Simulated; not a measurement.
# Ru3Sn16Mg4, r2SCAN: a self-consistent calculation at fixed positions

Program: an electronic-structure code (development build), plane waves with its own PAW datasets. The cell is a crystal's, with a point defect. It was generated, and needn't be a real material.

## Input

Lengths are in Å, energies in eV and positions fractional. Keys for the starting density, mixing and convergence are left out.

```yaml
crystal:
  lattice:
    - [-3.267439, 9.930843, 5.576835]
    - [6.487645, -0.028586, 0.023248]
    - [3.210266, 3.231059, -5.467919]
  atoms:
    - { symbol: Ru, position: [0.620495, 0.22385, 0.182181] }
    - { symbol: Ru, position: [0.384161, 0.745787, 0.882088] }
    - { symbol: Ru, position: [0.878751, 0.767586, 0.382372] }
    - { symbol: Sn, position: [0.346509, 0.483164, 0.649708] }
    - { symbol: Sn, position: [0.847617, 0.499348, 0.142567] }
    - { symbol: Sn, position: [0.270893, 0.003611, 0.542177] }
    - { symbol: Sn, position: [0.755779, 0.003642, 0.027655] }
    - { symbol: Sn, position: [0.986373, 0.19226, 0.287101] }
    - { symbol: Sn, position: [0.500654, 0.19504, 0.799078] }
    - { symbol: Sn, position: [0.091716, 0.698563, 0.395259] }
    - { symbol: Sn, position: [0.597398, 0.70835, 0.884165] }
    - { symbol: Sn, position: [0.378689, 0.243144, 0.125941] }
    - { symbol: Sn, position: [0.912574, 0.292298, 0.629119] }
    - { symbol: Sn, position: [0.500108, 0.809558, 0.201869] }
    - { symbol: Sn, position: [0.990673, 0.824743, 0.69355] }
    - { symbol: Sn, position: [0.239691, 0.988598, 0.971729] }
    - { symbol: Sn, position: [0.754302, 0.027618, 0.474956] }
    - { symbol: Sn, position: [0.139017, 0.439884, 0.867016] }
    - { symbol: Sn, position: [0.657559, 0.512874, 0.36111] }
    - { symbol: Mg, position: [0.006436, 0.995265, 0.025961] }
    - { symbol: Mg, position: [0.512463, 0.022192, 0.480952] }
    - { symbol: Mg, position: [0.244636, 0.498485, 0.214526] }
    - { symbol: Mg, position: [0.750065, 0.501216, 0.742796] }
kpoints:
  mp_grid: { grid: [2, 3, 3], shift: [0.5, 0.5, 0.5] }
magnetization:
  spin_polarized: false
scf:
  occupations: { method: fermi_dirac }
  lower_state_search: "off"
hamiltonian:
  pseudopotentials: { kind: paw }
  xc: r2scan
basis:
  ecutwfc: 500
```

## Result

- Free energy: -121991.7213 eV per cell, -5303.9879 eV per atom (its zero depends on the PAW datasets)
- Energy extrapolated to zero smearing: -121991.6018 eV per cell
- Valence electrons: 312
- k-points at the start of the run: 9
- Spin: not polarised

Electrons near each atom are the smooth valence density's integral over a sphere (radii in Å: Ru 1.40, Sn 1.40, Mg 1.40). The spheres may overlap, only waves up to 11 Å⁻¹ are summed, and the values aren't ionic charges.

| Atom | Electrons |
|---|---|
| Ru 1 | 15.51 |
| Ru 2 | 15.38 |
| Ru 3 | 15.54 |
| Sn 4 | 12.36 |
| Sn 5 | 12.45 |
| Sn 6 | 12.34 |
| Sn 7 | 12.40 |
| Sn 8 | 12.57 |
| Sn 9 | 12.44 |
| Sn 10 | 12.41 |
| Sn 11 | 12.43 |
| Sn 12 | 12.52 |
| Sn 13 | 12.44 |
| Sn 14 | 12.49 |
| Sn 15 | 12.39 |
| Sn 16 | 12.48 |
| Sn 17 | 12.54 |
| Sn 18 | 12.36 |
| Sn 19 | 12.49 |
| Mg 20 | 9.25 |
| Mg 21 | 9.48 |
| Mg 22 | 9.05 |
| Mg 23 | 9.08 |

Long-wave Fourier components of the smooth valence density, as its integral over the cell times exp(-iG·r), in electrons:

| h k l | d, Å | Re | Im |
|---|---|---|---|
| 1 0 0 | 11.380 | -8.01 | 12.5 |
| 0 0 1 | 6.367 | 8.25 | -13.6 |
| 2 0 0 | 5.690 | 3.12 | 17.4 |
| 1 -1 0 | 5.643 | -8.15 | -6.16 |
| 1 0 1 | 5.608 | 0.49 | -19.7 |
| 0 1 0 | 5.607 | 12.4 | 5.29 |
| 0 1 1 | 5.589 | -7.76 | -11.9 |
| 1 -1 -1 | 5.572 | 10.1 | 13.0 |
| 1 0 -1 | 5.506 | -47.2 | -9.31 |
| 2 -1 0 | 4.640 | 17.2 | -0.05 |
| 1 1 1 | 4.599 | 9.21 | -10.6 |
| 1 1 0 | 4.581 | 0.93 | 7.19 |
| 2 -1 -1 | 4.572 | 7.94 | 6.14 |
| 2 0 1 | 4.289 | -13.1 | -7.95 |

This state isn't known to be the ground state.
